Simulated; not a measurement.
# Sn6Yb2, PBE: a self-consistent calculation at fixed positions

Program: an electronic-structure code (development build), plane waves with its own PAW datasets. The cell is strained, with displaced atoms. It was generated, and needn't be a real material.

## Input

Lengths are in Å, energies in eV and positions fractional. Keys for the starting density, mixing and convergence are left out.

```yaml
crystal:
  lattice:
    - [9.310338, 0.050269, 0.025157]
    - [0.025135, 4.640192, -0.028952]
    - [0.012578, -0.028952, 4.792059]
  atoms:
    - { symbol: Sn, position: [0.001493, 0.472953, 0.509508] }
    - { symbol: Sn, position: [0.49059, 0.459927, 0.515004] }
    - { symbol: Sn, position: [0.238777, 0.001846, 0.503143] }
    - { symbol: Sn, position: [0.753708, 0.971715, 0.52278] }
    - { symbol: Sn, position: [0.260065, 0.501902, 0.988587] }
    - { symbol: Sn, position: [0.738103, 0.504937, 0.97406] }
    - { symbol: Yb, position: [0.989569, 0.969642, 0.996151] }
    - { symbol: Yb, position: [0.49365, 0.996801, 0.02305] }
kpoints:
  mp_grid: { grid: [2, 4, 4], shift: [0.0, 0.5, 0.0] }
magnetization:
  spin_polarized: false
scf:
  occupations: { method: fermi_dirac }
  lower_state_search: "off"
hamiltonian:
  pseudopotentials: { kind: paw }
  xc: pbe
basis:
  ecutwfc: 420
```

## Result

- Free energy: -63738.4514 eV per cell, -7967.3064 eV per atom (its zero depends on the PAW datasets)
- Energy extrapolated to zero smearing: -63738.3737 eV per cell
- Valence electrons: 132
- k-points at the start of the run: 16
- Spin: not polarised

Electrons near each atom are the smooth valence density's integral over a sphere (radii in Å: Sn 1.40, Yb 1.40). The spheres may overlap, only waves up to 11 Å⁻¹ are summed, and the values aren't ionic charges.

| Atom | Electrons |
|---|---|
| Sn 1 | 12.22 |
| Sn 2 | 12.22 |
| Sn 3 | 12.22 |
| Sn 4 | 12.22 |
| Sn 5 | 12.23 |
| Sn 6 | 12.23 |
| Yb 7 | 22.05 |
| Yb 8 | 22.07 |

Long-wave Fourier components of the smooth valence density, as its integral over the cell times exp(-iG·r), in electrons:

| h k l | d, Å | Re | Im |
|---|---|---|---|
| 1 0 0 | 9.310 | -0.59 | -0.29 |
| 0 0 1 | 4.792 | 18.2 | 3.61 |
| 2 0 0 | 4.655 | 18.3 | 4.03 |
| 0 1 0 | 4.640 | 18.2 | 1.91 |
| 1 0 1 | 4.270 | -4.56 | 3.99 |
| 1 0 -1 | 4.251 | 0.03 | -1.64 |
| 1 1 0 | 4.171 | -0.71 | 5.11 |
| 1 -1 0 | 4.135 | 4.28 | -3.06 |
| 0 1 -1 | 3.354 | 16.4 | 10.4 |
| 2 0 1 | 3.348 | 17.0 | -0.78 |
| 2 0 -1 | 3.330 | 16.7 | 7.63 |
| 0 1 1 | 3.313 | 16.3 | 2.19 |
| 2 1 0 | 3.304 | 16.7 | 0.23 |
| 2 -1 0 | 3.268 | 17.1 | 4.01 |

This state isn't known to be the ground state.
